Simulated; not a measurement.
# N2TiI2, r2SCAN: a self-consistent calculation at fixed positions

Program: an electronic-structure code (development build), plane waves with its own PAW datasets. The cell is a crystal's, with a point defect. It was generated, and needn't be a real material.

## Input

Lengths are in Å, energies in eV and positions fractional. Keys for the starting density, mixing and convergence are left out.

```yaml
crystal:
  lattice:
    - [3.968716, 0.074915, -0.008533]
    - [0.066817, 3.553404, -0.044767]
    - [-0.01939, -0.11405, 8.986467]
  atoms:
    - { symbol: "N", position: [0.001724, 0.956512, 0.953118] }
    - { symbol: "N", position: [0.543452, 0.487131, 0.024129] }
    - { symbol: Ti, position: [0.007599, 0.509861, 0.10074] }
    - { symbol: I, position: [0.005036, 0.997417, 0.34879] }
    - { symbol: I, position: [0.557868, 0.539035, 0.702207] }
kpoints:
  mp_grid: { grid: [5, 5, 2], shift: [0.0, 0.5, 0.5] }
magnetization:
  spin_polarized: false
scf:
  occupations: { method: fermi_dirac }
  lower_state_search: "off"
hamiltonian:
  pseudopotentials: { kind: paw }
  xc: r2scan
basis:
  ecutwfc: 500
```

## Result

- Free energy: -18326.6897 eV per cell, -3665.3379 eV per atom (its zero depends on the PAW datasets)
- Energy extrapolated to zero smearing: -18326.5914 eV per cell
- Valence electrons: 56
- k-points at the start of the run: 25
- Spin: not polarised

Electrons near each atom are the smooth valence density's integral over a sphere (radii in Å: N 1.02, Ti 1.40, I 1.40). The spheres may overlap, only waves up to 11 Å⁻¹ are summed, and the values aren't ionic charges.

| Atom | Electrons |
|---|---|
| N 1 | 4.37 |
| N 2 | 4.48 |
| Ti 3 | 10.98 |
| I 4 | 15.12 |
| I 5 | 14.83 |

Long-wave Fourier components of the smooth valence density, as its integral over the cell times exp(-iG·r), in electrons:

| h k l | d, Å | Re | Im |
|---|---|---|---|
| 0 0 1 | 8.984 | 4.39 | -3.64 |
| 0 0 2 | 4.492 | -4.82 | -2.57 |
| 1 0 0 | 3.967 | 9.69 | 4.58 |
| 1 0 -1 | 3.634 | 7.32 | 22.6 |
| 1 0 1 | 3.624 | -1.18 | -23.2 |
| 0 1 0 | 3.551 | -7.77 | 4.19 |
| 0 1 -1 | 3.331 | -7.32 | 13.2 |
| 0 1 1 | 3.274 | -12.0 | -12.7 |
| 0 0 3 | 2.995 | 20.3 | -14.9 |
| 1 0 -2 | 2.979 | 3.92 | -12.8 |
| 1 0 2 | 2.968 | 8.47 | 8.60 |
| 0 1 -2 | 2.820 | 0.83 | -24.7 |
| 0 1 2 | 2.752 | 2.87 | 21.5 |
| 1 1 0 | 2.696 | 15.9 | -4.43 |

This state isn't known to be the ground state.
